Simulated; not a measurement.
# Rh6Pb6, revPBE: a self-consistent calculation at fixed positions

Program: an electronic-structure code (development build), plane waves with its own PAW datasets. The cell is a slab in vacuum. It was generated, and needn't be a real material.

## Input

Lengths are in Å, energies in eV and positions fractional. Keys for the starting density, mixing and convergence are left out.

```yaml
crystal:
  lattice:
    - [4.34396, 0.0, 0.0]
    - [-0.368795, -5.520256, 0.0]
    - [0.0, 0.0, 25.31178469]
  atoms:
    - { symbol: Rh, position: [0.011736, 0.682381, 0.36884819] }
    - { symbol: Rh, position: [0.980681, 0.180515, 0.56462713] }
    - { symbol: Rh, position: [0.99438, 0.169717, 0.36885546] }
    - { symbol: Rh, position: [0.970461, 0.67898, 0.56425126] }
    - { symbol: Rh, position: [0.970943, 0.937063, 0.46925755] }
    - { symbol: Rh, position: [0.975936, 0.427848, 0.66418804] }
    - { symbol: Pb, position: [0.486848, 0.411179, 0.33581196] }
    - { symbol: Pb, position: [0.452112, 0.914735, 0.53549287] }
    - { symbol: Pb, position: [0.506617, 0.927665, 0.39779561] }
    - { symbol: Pb, position: [0.467183, 0.444449, 0.60055113] }
    - { symbol: Pb, position: [0.970932, 0.422053, 0.46758102] }
    - { symbol: Pb, position: [0.960157, 0.93571, 0.66368058] }
kpoints:
  mp_grid: { grid: [4, 3, 1], shift: [0.5, 0.0, 0.0] }
magnetization:
  spin_polarized: false
scf:
  occupations: { method: fermi_dirac, width: 0.0237 }
  lower_state_search: "off"
hamiltonian:
  pseudopotentials: { kind: paw }
  xc: revpbe
efield:
  axis: 3
  dipole_correction: true
basis:
  ecutwfc: 420
```

## Result

- Free energy: -109949.5014 eV per cell, -9162.4584 eV per atom (its zero depends on the PAW datasets)
- Energy extrapolated to zero smearing: -109949.4893 eV per cell
- Valence electrons: 186
- k-points at the start of the run: 6
- Spin: not polarised

Electrons near each atom are the smooth valence density's integral over a sphere (radii in Å: Rh 1.40, Pb 1.40). The spheres may overlap, only waves up to 11 Å⁻¹ are summed, and the values aren't ionic charges.

| Atom | Electrons |
|---|---|
| Rh 1 | 16.33 |
| Rh 2 | 16.43 |
| Rh 3 | 16.42 |
| Rh 4 | 16.53 |
| Rh 5 | 16.38 |
| Rh 6 | 16.16 |
| Pb 7 | 12.14 |
| Pb 8 | 12.31 |
| Pb 9 | 12.31 |
| Pb 10 | 12.25 |
| Pb 11 | 12.08 |
| Pb 12 | 12.02 |

Long-wave Fourier components of the smooth valence density, as its integral over the cell times exp(-iG·r), in electrons:

| h k l | d, Å | Re | Im |
|---|---|---|---|
| 0 0 1 | 25.312 | -143 | -0.11 |
| 0 0 2 | 12.656 | 47.4 | 0.27 |
| 0 0 3 | 8.437 | 30.0 | 2.98 |
| 0 0 4 | 6.328 | -46.5 | -13.0 |
| 0 1 0 | 5.520 | 1.43 | -0.27 |
| 0 1 1 | 5.394 | -5.75 | -8.95 |
| 0 1 -1 | 5.394 | -7.91 | 2.85 |
| 0 0 5 | 5.062 | 16.4 | 25.9 |
| 0 1 2 | 5.060 | 14.0 | 21.1 |
| 0 1 -2 | 5.060 | 20.2 | -2.50 |
| 0 1 3 | 4.619 | -16.3 | -25.9 |
| 0 1 -3 | 4.619 | -25.7 | 3.21 |
| 1 0 0 | 4.334 | 60.6 | 6.96 |
| 1 0 1 | 4.272 | -50.5 | 7.14 |

This state isn't known to be the ground state.
